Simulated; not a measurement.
# PrF6C3H3, a composed functional: a self-consistent calculation at fixed positions

Program: an electronic-structure code (development build), plane waves with its own PAW datasets. The cell is a known structure type with other elements put in, then strained and with its atoms displaced. It was generated, and needn't be a real material.

## Input

Lengths are in Å, energies in eV and positions fractional. Keys for the starting density, mixing and convergence are left out.

```yaml
crystal:
  lattice:
    - [5.695451, 3.155056, 1.392969]
    - [-5.745384, 3.269581, 1.329689]
    - [0.074215, -6.530351, 1.599944]
  atoms:
    - { symbol: Pr, position: [0.469552, 0.473481, 0.471643] }
    - { symbol: F, position: [0.376249, 0.374286, 0.7763] }
    - { symbol: F, position: [0.781993, 0.37232, 0.358084] }
    - { symbol: F, position: [0.383771, 0.812127, 0.394294] }
    - { symbol: F, position: [0.071304, 0.054178, 0.805986] }
    - { symbol: F, position: [0.770185, 0.017576, 0.03516] }
    - { symbol: F, position: [0.057611, 0.79235, 0.048875] }
    - { symbol: C, position: [0.098586, 0.084295, 0.629314] }
    - { symbol: C, position: [0.607008, 0.057577, 0.082144] }
    - { symbol: C, position: [0.098402, 0.655988, 0.095655] }
    - { symbol: H, position: [0.871532, 0.86017, 0.336979] }
    - { symbol: H, position: [0.409769, 0.912143, 0.901228] }
    - { symbol: H, position: [0.857953, 0.344008, 0.833573] }
kpoints:
  mp_grid: { grid: [5, 5, 5], shift: [0.0, 0.0, 0.0] }
magnetization:
  spin_polarized: false
scf:
  occupations: { method: fermi_dirac, width: 0.0827 }
hamiltonian:
  pseudopotentials: { kind: paw }
  xc: { exchange: r2scan, correlation: pbe }
basis:
  ecutwfc: 500
```

## Result

- Free energy: -12591.5034 eV per cell, -968.5772 eV per atom (its zero depends on the PAW datasets)
- Energy extrapolated to zero smearing: -12591.3099 eV per cell
- Valence electrons: 70
- k-points at the start of the run: 63
- Spin: not polarised

Electrons near each atom are the smooth valence density's integral over a sphere (radii in Å: Pr 1.40, F 0.96, C 1.06, H 0.66). The spheres may overlap, only waves up to 11 Å⁻¹ are summed, and the values aren't ionic charges.

| Atom | Electrons |
|---|---|
| Pr 1 | 10.42 |
| F 2 | 6.92 |
| F 3 | 6.86 |
| F 4 | 6.81 |
| F 5 | 6.90 |
| F 6 | 6.92 |
| F 7 | 7.09 |
| C 8 | 5.02 |
| C 9 | 5.25 |
| C 10 | 5.41 |
| H 11 | 0.75 |
| H 12 | 1.33 |
| H 13 | 0.70 |

Long-wave Fourier components of the smooth valence density, as its integral over the cell times exp(-iG·r), in electrons:

| h k l | d, Å | Re | Im |
|---|---|---|---|
| 1 -1 0 | 5.719 | 6.73 | -1.55 |
| 0 1 -1 | 5.692 | 7.45 | 1.54 |
| 1 0 -1 | 5.596 | 5.93 | 0.90 |
| 0 0 1 | 4.021 | 2.02 | -1.79 |
| 1 0 0 | 3.928 | -0.55 | -3.23 |
| 0 1 0 | 3.913 | 3.91 | -0.70 |
| 1 -1 1 | 3.317 | -4.84 | 19.2 |
| 1 -2 1 | 3.316 | -6.35 | 4.28 |
| 1 -1 -1 | 3.262 | -3.40 | -19.0 |
| 2 -1 -1 | 3.259 | -10.4 | -2.47 |
| 1 1 -2 | 3.244 | -10.9 | 2.64 |
| 1 1 -1 | 3.155 | -5.24 | 18.3 |
| 0 1 -2 | 2.885 | -1.33 | 16.6 |
| 2 -2 0 | 2.860 | 17.9 | 0.38 |

This state isn't known to be the ground state.
